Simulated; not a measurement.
# Cu4Sb4S8, a composed functional: a self-consistent calculation at fixed positions

Program: an electronic-structure code (development build), plane waves with its own PAW datasets. The cell is strained, with displaced atoms. It was generated, and needn't be a real material.

## Input

Lengths are in Å, energies in eV and positions fractional. Keys for the starting density, mixing and convergence are left out.

```yaml
crystal:
  lattice:
    - [6.181055, -0.054091, -0.122561]
    - [-0.034068, 3.938401, 0.071454]
    - [-0.294897, 0.272977, 14.540345]
  atoms:
    - { symbol: Cu, position: [0.757828, 0.736476, 0.177131] }
    - { symbol: Cu, position: [0.74602, 0.248888, 0.676851] }
    - { symbol: Cu, position: [0.246493, 0.758595, 0.324036] }
    - { symbol: Cu, position: [0.254975, 0.255219, 0.823383] }
    - { symbol: Sb, position: [0.221245, 0.252167, 0.060703] }
    - { symbol: Sb, position: [0.265039, 0.764892, 0.562975] }
    - { symbol: Sb, position: [0.72746, 0.259148, 0.434813] }
    - { symbol: Sb, position: [0.766098, 0.751575, 0.940457] }
    - { symbol: S, position: [0.620583, 0.246715, 0.097537] }
    - { symbol: S, position: [0.875442, 0.75545, 0.596606] }
    - { symbol: S, position: [0.125954, 0.252476, 0.403127] }
    - { symbol: S, position: [0.380084, 0.752034, 0.906167] }
    - { symbol: S, position: [0.123909, 0.735766, 0.174911] }
    - { symbol: S, position: [0.366323, 0.246004, 0.672348] }
    - { symbol: S, position: [0.623206, 0.75982, 0.322996] }
    - { symbol: S, position: [0.870525, 0.250935, 0.828123] }
kpoints:
  mp_grid: { grid: [3, 5, 2], shift: [0.0, 0.5, 0.5] }
magnetization:
  spin_polarized: false
scf:
  occupations: { method: fermi_dirac, width: 0.0845 }
  lower_state_search: "off"
hamiltonian:
  pseudopotentials: { kind: paw }
  xc: { exchange: r2scan, correlation: pbe }
basis:
  ecutwfc: 500
```

## Result

- Free energy: -59768.9842 eV per cell, -3735.5615 eV per atom (its zero depends on the PAW datasets)
- Energy extrapolated to zero smearing: -59768.9839 eV per cell
- Valence electrons: 184
- k-points at the start of the run: 15
- Spin: not polarised

Electrons near each atom are the smooth valence density's integral over a sphere (radii in Å: Cu 1.40, Sb 1.40, S 1.32). The spheres may overlap, only waves up to 11 Å⁻¹ are summed, and the values aren't ionic charges.

| Atom | Electrons |
|---|---|
| Cu 1 | 18.59 |
| Cu 2 | 18.53 |
| Cu 3 | 18.58 |
| Cu 4 | 18.50 |
| Sb 5 | 12.83 |
| Sb 6 | 12.89 |
| Sb 7 | 12.85 |
| Sb 8 | 12.87 |
| S 9 | 5.35 |
| S 10 | 5.36 |
| S 11 | 5.35 |
| S 12 | 5.40 |
| S 13 | 5.40 |
| S 14 | 5.41 |
| S 15 | 5.39 |
| S 16 | 5.37 |

Long-wave Fourier components of the smooth valence density, as the integral over the cell of the density times exp(-iG·r), in electrons:

| h k l | d, Å | Re | Im |
|---|---|---|---|
| 0 0 1 | 14.524 | 0.30 | -0.51 |
| 0 0 2 | 7.262 | -10.4 | 0.15 |
| 1 0 0 | 6.177 | 0.72 | -0.05 |
| 1 0 -1 | 5.767 | 0.32 | 2.56 |
| 1 0 1 | 5.605 | 1.42 | -1.30 |
| 0 0 3 | 4.841 | 1.78 | 0.31 |
| 1 0 -2 | 4.800 | -22.5 | 1.16 |
| 1 0 2 | 4.616 | 23.0 | -1.95 |
| 0 1 0 | 3.936 | -0.41 | -0.12 |
| 1 0 -3 | 3.886 | -5.73 | 0.18 |
| 0 1 1 | 3.834 | 44.2 | 0.95 |
| 0 1 -1 | 3.764 | -47.7 | -1.07 |
| 1 0 3 | 3.739 | -5.18 | 0.19 |
| 0 0 4 | 3.631 | -31.0 | 0.28 |

This state isn't known to be the ground state.
